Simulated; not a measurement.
# O8Ga2P2, PBE: a self-consistent calculation at fixed positions

Program: an electronic-structure code (development build), plane waves with its own PAW datasets. The cell is a slab in vacuum. It was generated, and needn't be a real material.

## Input

Lengths are in Å, energies in eV and positions fractional. Keys for the starting density, mixing and convergence are left out.

```yaml
crystal:
  lattice:
    - [6.7477, 0.0, 0.0]
    - [0.071501, 5.014612, 0.0]
    - [0.0, 0.0, 19.19141621]
  atoms:
    - { symbol: O, position: [0.799368, 0.206122, 0.54626265] }
    - { symbol: O, position: [0.308411, 0.763857, 0.4565043] }
    - { symbol: O, position: [0.174601, 0.152468, 0.56048397] }
    - { symbol: O, position: [0.684285, 0.817508, 0.44175697] }
    - { symbol: O, position: [0.019951, 0.58447, 0.57058599] }
    - { symbol: O, position: [0.524482, 0.378523, 0.43213034] }
    - { symbol: O, position: [0.967024, 0.267843, 0.40166414] }
    - { symbol: O, position: [0.452812, 0.695815, 0.59833586] }
    - { symbol: Ga, position: [0.749287, 0.171523, 0.45313668] }
    - { symbol: Ga, position: [0.234236, 0.794258, 0.54665425] }
    - { symbol: P, position: [0.983989, 0.293457, 0.58379263] }
    - { symbol: P, position: [0.501448, 0.673363, 0.41934683] }
kpoints:
  mp_grid: { grid: [3, 4, 1], shift: [0.5, 0.0, 0.0] }
magnetization:
  spin_polarized: false
scf:
  occupations: { method: fermi_dirac }
hamiltonian:
  pseudopotentials: { kind: paw }
  xc: pbe
basis:
  ecutwfc: 420
```

## Result

- Free energy: -13610.5792 eV per cell, -1134.2149 eV per atom (its zero depends on the PAW datasets)
- Energy extrapolated to zero smearing: -13610.4090 eV per cell
- Valence electrons: 84
- k-points at the start of the run: 7
- Spin: not polarised

Electrons near each atom are the smooth valence density's integral over a sphere (radii in Å: O 0.95, Ga 1.40, P 1.39). The spheres may overlap, only waves up to 11 Å⁻¹ are summed, and the values aren't ionic charges.

| Atom | Electrons |
|---|---|
| O 1 | 5.92 |
| O 2 | 5.89 |
| O 3 | 5.89 |
| O 4 | 5.92 |
| O 5 | 5.92 |
| O 6 | 5.91 |
| O 7 | 5.41 |
| O 8 | 5.41 |
| Ga 9 | 13.21 |
| Ga 10 | 13.26 |
| P 11 | 8.59 |
| P 12 | 8.51 |

Long-wave Fourier components of the smooth valence density, as its integral over the cell times exp(-iG·r), in electrons:

| h k l | d, Å | Re | Im |
|---|---|---|---|
| 0 0 1 | 19.191 | -76.0 | 0.34 |
| 0 0 2 | 9.596 | 54.7 | -0.49 |
| 1 0 0 | 6.747 | 1.25 | 0.35 |
| 0 0 3 | 6.397 | -27.0 | 0.36 |
| 1 0 1 | 6.365 | 8.43 | 4.48 |
| 1 0 -1 | 6.365 | -10.5 | -5.19 |
| 1 0 2 | 5.519 | -16.4 | -9.11 |
| 1 0 -2 | 5.519 | 17.5 | 9.82 |
| 0 1 0 | 5.015 | 1.99 | 0.01 |
| 0 1 1 | 4.852 | -8.32 | -0.97 |
| 0 1 -1 | 4.852 | 2.80 | 0.63 |
| 0 0 4 | 4.798 | 0.37 | 0.00 |
| 1 0 3 | 4.642 | 21.2 | 13.2 |
| 1 0 -3 | 4.642 | -21.1 | -13.8 |

This state isn't known to be the ground state.
